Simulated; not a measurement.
# Ru3B2Tb, PBE0: a self-consistent calculation at fixed positions

Program: an electronic-structure code (development build), plane waves with its own PAW datasets. The cell is a known structure type with other elements put in, at an estimated volume. It was generated, and needn't be a real material.

## Input

Lengths are in Å, energies in eV and positions fractional. Keys for the starting density, mixing and convergence are left out.

```yaml
crystal:
  lattice:
    - [5.428509, 0.0, 0.0]
    - [-2.714254, 4.701228, 0.0]
    - [0.0, 0.0, 3.014747]
  atoms:
    - { symbol: Ru, position: [0.5, 0.0, 0.5] }
    - { symbol: Ru, position: [0.5, 0.5, 0.5] }
    - { symbol: Ru, position: [0.0, 0.5, 0.5] }
    - { symbol: B, position: [0.3333, 0.6667, 0.0] }
    - { symbol: B, position: [0.6666, 0.3333, 0.0] }
    - { symbol: Tb, position: [0.0, 0.0, 0.0] }
kpoints:
  mp_grid: { grid: [2, 2, 4], shift: [0, 0, 0] }
magnetization:
  spin_polarized: false
scf:
  occupations: { method: fermi_dirac }
hamiltonian:
  pseudopotentials: { kind: paw }
  xc: pbe0
basis:
  ecutwfc: 420
```

## Result

The hybrid ran on the mesh above. Its free energy and density were then corrected to a 4×4×6 mesh, by adding the change that a PBE run showed between the two meshes.

- Free energy: -27891.7809 eV per cell, -4648.6302 eV per atom (its zero depends on the PAW datasets)
- Valence electrons: 73
- Spin: not polarised

Electrons near each atom are the smooth valence density's integral over a sphere (radii in Å: Ru 1.40, B 1.15, Tb 1.40). The spheres may overlap, only waves up to 11 Å⁻¹ are summed, and the values aren't ionic charges.

| Atom | Electrons |
|---|---|
| Ru 1 | 15.63 |
| Ru 2 | 15.63 |
| Ru 3 | 15.63 |
| B 4 | 3.21 |
| B 5 | 3.21 |
| Tb 6 | 16.80 |

Long-wave Fourier components of the smooth valence density, as its integral over the cell times exp(-iG·r), in electrons:

| h k l | d, Å | Re | Im |
|---|---|---|---|
| 0 1 0 | 4.701 | -0.09 | 0.00 |
| 1 0 0 | 4.701 | -0.09 | 0.00 |
| 1 -1 0 | 4.701 | -0.09 | 0.00 |
| 0 0 1 | 3.015 | -14.8 | 0.00 |
| 1 -2 0 | 2.714 | 3.90 | 0.00 |
| 1 1 0 | 2.714 | 3.90 | 0.00 |
| 2 -1 0 | 2.714 | 3.90 | 0.00 |
| 0 1 1 | 2.538 | 17.0 | 0.00 |
| 0 1 -1 | 2.538 | 17.0 | 0.00 |
| 1 0 1 | 2.538 | 17.0 | 0.00 |
| 1 0 -1 | 2.538 | 17.0 | 0.00 |
| 1 -1 1 | 2.538 | 17.0 | 0.00 |
| 1 -1 -1 | 2.538 | 17.0 | 0.00 |
| 0 2 0 | 2.351 | 30.2 | 0.00 |

A later search on this cell and these settings reached a lower state, so the state above isn't the ground state.
